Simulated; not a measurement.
# CsCd4As3Ge, PBE: a self-consistent calculation at fixed positions

Program: an electronic-structure code (development build), plane waves with its own PAW datasets. The cell is a crystal's, with a point defect. It was generated, and needn't be a real material.

## Input

Lengths are in Å, energies in eV and positions fractional. Keys for the starting density, mixing and convergence are left out.

```yaml
crystal:
  lattice:
    - [4.671191, -0.005265, -0.002775]
    - [-0.005265, 4.763399, -0.078099]
    - [-0.006653, -0.187254, 11.350803]
  atoms:
    - { symbol: Cs, position: [0.054604, 0.984448, 0.504036] }
    - { symbol: Cd, position: [0.984628, 0.482689, 0.169909] }
    - { symbol: Cd, position: [0.511896, 0.006453, 0.167634] }
    - { symbol: Cd, position: [0.056267, 0.51463, 0.842252] }
    - { symbol: Cd, position: [0.484212, 0.043298, 0.84796] }
    - { symbol: As, position: [0.521594, 0.454692, 0.313378] }
    - { symbol: As, position: [0.453722, 0.518819, 0.687214] }
    - { symbol: As, position: [0.966629, 0.988848, 0.985999] }
    - { symbol: Ge, position: [0.64476, 0.60823, 0.948703] }
kpoints:
  mp_grid: { grid: [4, 4, 2], shift: [0.0, 0.0, 0.5] }
magnetization:
  spin_polarized: false
scf:
  occupations: { method: fermi_dirac }
  lower_state_search: "off"
hamiltonian:
  pseudopotentials: { kind: paw }
  xc: pbe
basis:
  ecutwfc: 420
```

## Result

- Free energy: -57550.5322 eV per cell, -6394.5036 eV per atom (its zero depends on the PAW datasets)
- Energy extrapolated to zero smearing: -57550.4628 eV per cell
- Valence electrons: 148
- k-points at the start of the run: 16
- Spin: not polarised

Electrons near each atom are the smooth valence density's integral over a sphere (radii in Å: Cs 1.40, Cd 1.40, As 1.40, Ge 1.40). The spheres may overlap, only waves up to 11 Å⁻¹ are summed, and the values aren't ionic charges.

| Atom | Electrons |
|---|---|
| Cs 1 | 6.68 |
| Cd 2 | 18.63 |
| Cd 3 | 18.65 |
| Cd 4 | 18.97 |
| Cd 5 | 18.79 |
| As 6 | 13.89 |
| As 7 | 13.90 |
| As 8 | 14.09 |
| Ge 9 | 13.21 |

Long-wave Fourier components of the smooth valence density, as its integral over the cell times exp(-iG·r), in electrons:

| h k l | d, Å | Re | Im |
|---|---|---|---|
| 0 0 1 | 11.346 | 48.6 | 4.03 |
| 0 0 2 | 5.673 | -20.7 | 12.2 |
| 0 1 0 | 4.761 | -16.4 | 1.29 |
| 1 0 0 | 4.671 | -15.3 | 3.53 |
| 0 1 -1 | 4.443 | 14.9 | 7.87 |
| 0 1 1 | 4.340 | 1.51 | 2.34 |
| 1 0 -1 | 4.321 | -1.76 | 12.1 |
| 1 0 1 | 4.318 | 18.5 | 9.63 |
| 0 0 3 | 3.782 | -26.1 | 20.1 |
| 0 1 -2 | 3.708 | 26.1 | 13.3 |
| 1 0 -2 | 3.608 | 24.3 | 13.5 |
| 1 0 2 | 3.604 | 23.2 | 6.62 |
| 0 1 2 | 3.590 | 24.9 | 6.38 |
| 1 -1 0 | 3.338 | -12.4 | -3.35 |

This state isn't known to be the ground state.
